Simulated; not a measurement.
# Na2As4Pt2K4, a composed functional: a self-consistent calculation at fixed positions

Program: an electronic-structure code (development build), plane waves with its own PAW datasets. The cell is a known structure type with other elements put in, at an estimated volume, with no exact symmetry. It was generated, and needn't be a real material.

## Input

Lengths are in Å, energies in eV and positions fractional. Keys for the starting density, mixing and convergence are left out.

```yaml
crystal:
  lattice:
    - [-0.00217522, 0.00607183, 6.78664405]
    - [6.73112153, 0.01809883, -0.00217127]
    - [3.38708161, 7.56066888, -3.38756511]
  atoms:
    - { symbol: Na, position: [0.243294, 0.999403, 0.991785] }
    - { symbol: Na, position: [0.756607, 0.979331, 0.022751] }
    - { symbol: As, position: [0.601009, 0.614191, 0.204178] }
    - { symbol: As, position: [0.393838, 0.392083, 0.802391] }
    - { symbol: As, position: [0.909462, 0.841553, 0.786016] }
    - { symbol: As, position: [0.075256, 0.168174, 0.200925] }
    - { symbol: Pt, position: [0.753955, 0.471972, 0.000866] }
    - { symbol: Pt, position: [0.229229, 0.502191, 0.990339] }
    - { symbol: K, position: [0.83853, 0.414319, 0.641262] }
    - { symbol: K, position: [0.18984, 0.585017, 0.356932] }
    - { symbol: K, position: [0.648253, 0.066643, 0.359152] }
    - { symbol: K, position: [0.304632, 0.951244, 0.632782] }
kpoints:
  mp_grid: { grid: [3, 3, 3], shift: [0.0, 0.0, 0.5] }
magnetization:
  spin_polarized: false
scf:
  occupations: { method: fermi_dirac }
  lower_state_search: "off"
hamiltonian:
  pseudopotentials: { kind: paw }
  xc:
    exchange: { pbe: { weight: 1.0, kappa: 0.804, mu: 0.1303 } }
    correlation: pbesol
basis:
  ecutwfc: 420
```

## Result

- Free energy: -53084.7959 eV per cell, -4423.7330 eV per atom (its zero depends on the PAW datasets)
- Energy extrapolated to zero smearing: -53084.6483 eV per cell
- Valence electrons: 150
- k-points at the start of the run: 14
- Spin: not polarised

Electrons near each atom are the smooth valence density's integral over a sphere (radii in Å: Na 1.40, As 1.40, Pt 1.40, K 1.40). The spheres may overlap, only waves up to 11 Å⁻¹ are summed, and the values aren't ionic charges.

| Atom | Electrons |
|---|---|
| Na 1 | 8.35 |
| Na 2 | 8.36 |
| As 3 | 13.85 |
| As 4 | 13.92 |
| As 5 | 13.87 |
| As 6 | 13.94 |
| Pt 7 | 16.73 |
| Pt 8 | 16.71 |
| K 9 | 7.84 |
| K 10 | 7.83 |
| K 11 | 7.85 |
| K 12 | 7.84 |

Long-wave Fourier components of the smooth valence density, as its integral over the cell times exp(-iG·r), in electrons:

| h k l | d, Å | Re | Im |
|---|---|---|---|
| 0 0 1 | 7.555 | 45.5 | -0.05 |
| 1 0 0 | 6.195 | 4.84 | -0.68 |
| 1 0 -1 | 6.187 | -1.65 | -2.02 |
| 0 1 1 | 6.161 | -22.7 | -3.15 |
| 0 1 0 | 6.136 | -20.9 | -2.27 |
| 1 -1 -1 | 4.781 | -1.96 | 0.24 |
| 1 1 0 | 4.777 | 5.60 | -0.23 |
| 1 0 1 | 4.048 | 6.88 | 2.74 |
| 1 1 1 | 4.047 | -22.9 | -0.42 |
| 1 -1 -2 | 4.044 | -29.7 | -0.67 |
| 0 1 2 | 4.043 | -10.2 | -6.63 |
| 1 0 -2 | 4.041 | -6.88 | 2.92 |
| 1 -1 0 | 4.035 | 21.6 | 1.55 |
| 1 1 -1 | 4.029 | 27.7 | 0.21 |

This state isn't known to be the ground state.
